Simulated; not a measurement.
# P2Ag2O8, PBE: a self-consistent calculation at fixed positions

Program: an electronic-structure code (development build), plane waves with its own PAW datasets. The cell is a slab in vacuum. It was generated, and needn't be a real material.

## Input

Lengths are in Å, energies in eV and positions fractional. Keys for the starting density, mixing and convergence are left out.

```yaml
crystal:
  lattice:
    - [6.675424, 0.0, 0.0]
    - [-0.066681, -4.522945, 0.0]
    - [0.0, 0.0, 21.2112555]
  atoms:
    - { symbol: P, position: [0.740452, 0.342728, 0.57056166] }
    - { symbol: P, position: [0.23095, 0.300419, 0.42943834] }
    - { symbol: Ag, position: [0.005069, 0.833682, 0.50328741] }
    - { symbol: Ag, position: [0.506225, 0.800883, 0.50444098] }
    - { symbol: O, position: [0.743694, 0.677517, 0.44780231] }
    - { symbol: O, position: [0.23034, 0.9251, 0.55669525] }
    - { symbol: O, position: [0.262223, 0.617145, 0.46190215] }
    - { symbol: O, position: [0.746657, 0.038869, 0.54815283] }
    - { symbol: O, position: [0.91623, 0.499615, 0.55399495] }
    - { symbol: O, position: [0.427895, 0.160319, 0.45787026] }
    - { symbol: O, position: [0.063914, 0.153792, 0.45097772] }
    - { symbol: O, position: [0.568824, 0.483695, 0.55533714] }
kpoints:
  mp_grid: { grid: [3, 4, 1], shift: [0.5, 0.0, 0.0] }
magnetization:
  spin_polarized: false
scf:
  occupations: { method: fermi_dirac }
hamiltonian:
  pseudopotentials: { kind: paw }
  xc: pbe
basis:
  ecutwfc: 420
efield:
  axis: 3
  dipole_correction: true
  amplitude: -0.103
```

## Result

- Free energy: -21214.3320 eV per cell, -1767.8610 eV per atom (its zero depends on the PAW datasets)
- Energy extrapolated to zero smearing: -21214.2522 eV per cell
- Valence electrons: 96
- k-points at the start of the run: 7
- Spin: not polarised

Electrons near each atom are the smooth valence density's integral over a sphere (radii in Å: P 1.39, Ag 1.40, O 0.95). The spheres may overlap, only waves up to 11 Å⁻¹ are summed, and the values aren't ionic charges.

| Atom | Electrons |
|---|---|
| P 1 | 10.52 |
| P 2 | 8.69 |
| Ag 3 | 18.78 |
| Ag 4 | 18.70 |
| O 5 | 5.39 |
| O 6 | 5.45 |
| O 7 | 5.81 |
| O 8 | 5.96 |
| O 9 | 6.05 |
| O 10 | 5.80 |
| O 11 | 6.12 |
| O 12 | 6.16 |

Long-wave Fourier components of the smooth valence density, as its integral over the cell times exp(-iG·r), in electrons:

| h k l | d, Å | Re | Im |
|---|---|---|---|
| 0 0 1 | 21.211 | -91.8 | 2.08 |
| 0 0 2 | 10.606 | 80.2 | -3.75 |
| 0 0 3 | 7.070 | -63.5 | 4.69 |
| 1 0 0 | 6.675 | 0.00 | 0.70 |
| 1 0 1 | 6.367 | -5.22 | -0.89 |
| 1 0 -1 | 6.367 | 5.35 | -0.21 |
| 1 0 2 | 5.649 | 9.25 | 0.69 |
| 1 0 -2 | 5.649 | -9.79 | -0.46 |
| 0 0 4 | 5.303 | 44.8 | -4.76 |
| 1 0 3 | 4.854 | -11.5 | -0.10 |
| 1 0 -3 | 4.854 | 12.6 | 1.16 |
| 0 1 0 | 4.523 | 8.93 | 22.8 |
| 0 1 1 | 4.423 | -10.4 | -23.5 |
| 0 1 -1 | 4.423 | -7.96 | -22.7 |

This state isn't known to be the ground state.
